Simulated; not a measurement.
# La2Br2, PBE: a self-consistent calculation at fixed positions

Program: an electronic-structure code (development build), plane waves with its own PAW datasets. The cell is a known structure type with other elements put in, then strained and with its atoms displaced. It was generated, and needn't be a real material.

## Input

Lengths are in Å, energies in eV and positions fractional. Keys for the starting density, mixing and convergence are left out.

```yaml
crystal:
  lattice:
    - [4.199943, 0.006574, 0.001162]
    - [-2.094278, 3.673357, 0.016127]
    - [-2.095469, 1.265518, 9.437852]
  atoms:
    - { symbol: La, position: [0.162377, 0.73925, 0.656442] }
    - { symbol: La, position: [0.882364, 0.296102, 0.336844] }
    - { symbol: Br, position: [0.373943, 0.572562, 0.134221] }
    - { symbol: Br, position: [0.73576, 0.439684, 0.863601] }
kpoints:
  mp_grid: { grid: [5, 5, 2], shift: [0.5, 0.5, 0.0] }
magnetization:
  spin_polarized: false
scf:
  occupations: { method: fermi_dirac }
  lower_state_search: "off"
hamiltonian:
  pseudopotentials: { kind: paw }
  xc: pbe
basis:
  ecutwfc: 420
```

## Result

- Free energy: -18070.6395 eV per cell, -4517.6599 eV per atom (its zero depends on the PAW datasets)
- Energy extrapolated to zero smearing: -18070.5500 eV per cell
- Valence electrons: 36
- k-points at the start of the run: 26
- Spin: not polarised

Electrons near each atom are the smooth valence density's integral over a sphere (radii in Å: La 1.40, Br 1.40). The spheres may overlap, only waves up to 11 Å⁻¹ are summed, and the values aren't ionic charges.

| Atom | Electrons |
|---|---|
| La 1 | 8.20 |
| La 2 | 8.17 |
| Br 3 | 6.13 |
| Br 4 | 6.15 |

Long-wave Fourier components of the smooth valence density, as its integral over the cell times exp(-iG·r), in electrons:

| h k l | d, Å | Re | Im |
|---|---|---|---|
| 0 0 1 | 9.433 | -2.02 | -0.16 |
| 0 0 2 | 4.716 | -6.91 | -0.26 |
| 0 1 0 | 3.642 | -8.95 | 0.49 |
| 1 0 0 | 3.624 | 3.59 | 0.17 |
| 1 -1 -1 | 3.614 | -4.87 | 1.73 |
| 0 1 1 | 3.566 | -9.64 | 0.73 |
| 1 0 -1 | 3.532 | -6.94 | 0.51 |
| 1 -1 0 | 3.524 | -8.55 | 0.21 |
| 1 0 1 | 3.252 | -3.23 | 1.79 |
| 0 1 -1 | 3.250 | 2.30 | -0.84 |
| 1 -1 -2 | 3.244 | 1.11 | 1.56 |
| 0 0 3 | 3.144 | 3.26 | 0.43 |
| 0 1 2 | 3.096 | 11.2 | -0.63 |
| 1 0 -2 | 3.062 | 8.70 | -2.64 |

This state isn't known to be the ground state.
